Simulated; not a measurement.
# S3Sb10, a composed functional: a self-consistent calculation at fixed positions

Program: an electronic-structure code (development build), plane waves with its own PAW datasets. The cell is a crystal's, with a point defect. It was generated, and needn't be a real material.

## Input

Lengths are in Å, energies in eV and positions fractional. Keys for the starting density, mixing and convergence are left out.

```yaml
crystal:
  lattice:
    - [4.069068, 0.015412, -0.017637]
    - [-2.021187, 3.58274, 0.003971]
    - [-2.133588, 1.156259, 24.214809]
  atoms:
    - { symbol: S, position: [0.972886, 0.978863, 0.000478] }
    - { symbol: Sb, position: [0.681709, 0.30581, 0.083189] }
    - { symbol: Sb, position: [0.30683, 0.720338, 0.916476] }
    - { symbol: S, position: [0.381212, 0.61227, 0.150511] }
    - { symbol: Sb, position: [0.579731, 0.383402, 0.848046] }
    - { symbol: Sb, position: [0.097431, 0.927805, 0.235064] }
    - { symbol: Sb, position: [0.899082, 0.060871, 0.760661] }
    - { symbol: Sb, position: [0.765652, 0.232985, 0.299635] }
    - { symbol: Sb, position: [0.237599, 0.749233, 0.699603] }
    - { symbol: S, position: [0.460228, 0.508435, 0.39426] }
    - { symbol: Sb, position: [0.552024, 0.496934, 0.605275] }
    - { symbol: Sb, position: [0.167022, 0.847842, 0.458739] }
    - { symbol: Sb, position: [0.830254, 0.136437, 0.546838] }
kpoints:
  mp_grid: { grid: [5, 5, 1], shift: [0.0, 0.0, 0.5] }
magnetization:
  spin_polarized: false
scf:
  occupations: { method: fermi_dirac, width: 0.0174 }
  lower_state_search: "off"
hamiltonian:
  pseudopotentials: { kind: paw }
  xc: { exchange: r2scan, correlation: pbesol }
basis:
  ecutwfc: 500
```

## Result

- Free energy: -67807.9411 eV per cell, -5215.9955 eV per atom (its zero depends on the PAW datasets)
- Energy extrapolated to zero smearing: -67807.9385 eV per cell
- Valence electrons: 168
- k-points at the start of the run: 13
- Spin: not polarised

Electrons near each atom are the smooth valence density's integral over a sphere (radii in Å: S 1.32, Sb 1.40). The spheres may overlap, only waves up to 11 Å⁻¹ are summed, and the values aren't ionic charges.

| Atom | Electrons |
|---|---|
| S 1 | 5.11 |
| Sb 2 | 12.66 |
| Sb 3 | 12.96 |
| S 4 | 5.17 |
| Sb 5 | 13.15 |
| Sb 6 | 13.06 |
| Sb 7 | 13.16 |
| Sb 8 | 13.08 |
| Sb 9 | 13.20 |
| S 10 | 5.11 |
| Sb 11 | 13.19 |
| Sb 12 | 12.84 |
| Sb 13 | 13.25 |

Long-wave Fourier components of the smooth valence density, as its integral over the cell times exp(-iG·r), in electrons:

| h k l | d, Å | Re | Im |
|---|---|---|---|
| 0 0 1 | 24.207 | -8.02 | 13.3 |
| 0 0 2 | 12.103 | -8.83 | -1.94 |
| 0 0 3 | 8.069 | -7.95 | 10.7 |
| 0 0 4 | 6.052 | 6.27 | -8.45 |
| 0 0 5 | 4.841 | -18.0 | -7.98 |
| 0 0 6 | 4.035 | -29.3 | -0.01 |
| 0 1 0 | 3.587 | 6.37 | -2.39 |
| 0 1 1 | 3.572 | -16.0 | -9.98 |
| 1 0 0 | 3.546 | -0.36 | 5.52 |
| 1 0 -1 | 3.538 | -12.0 | 8.61 |
| 1 -1 -1 | 3.526 | 8.89 | -9.78 |
| 0 1 -1 | 3.524 | 1.51 | 5.56 |
| 1 -1 0 | 3.510 | -13.3 | -8.76 |
| 0 1 2 | 3.483 | -11.3 | 4.86 |

This state isn't known to be the ground state.
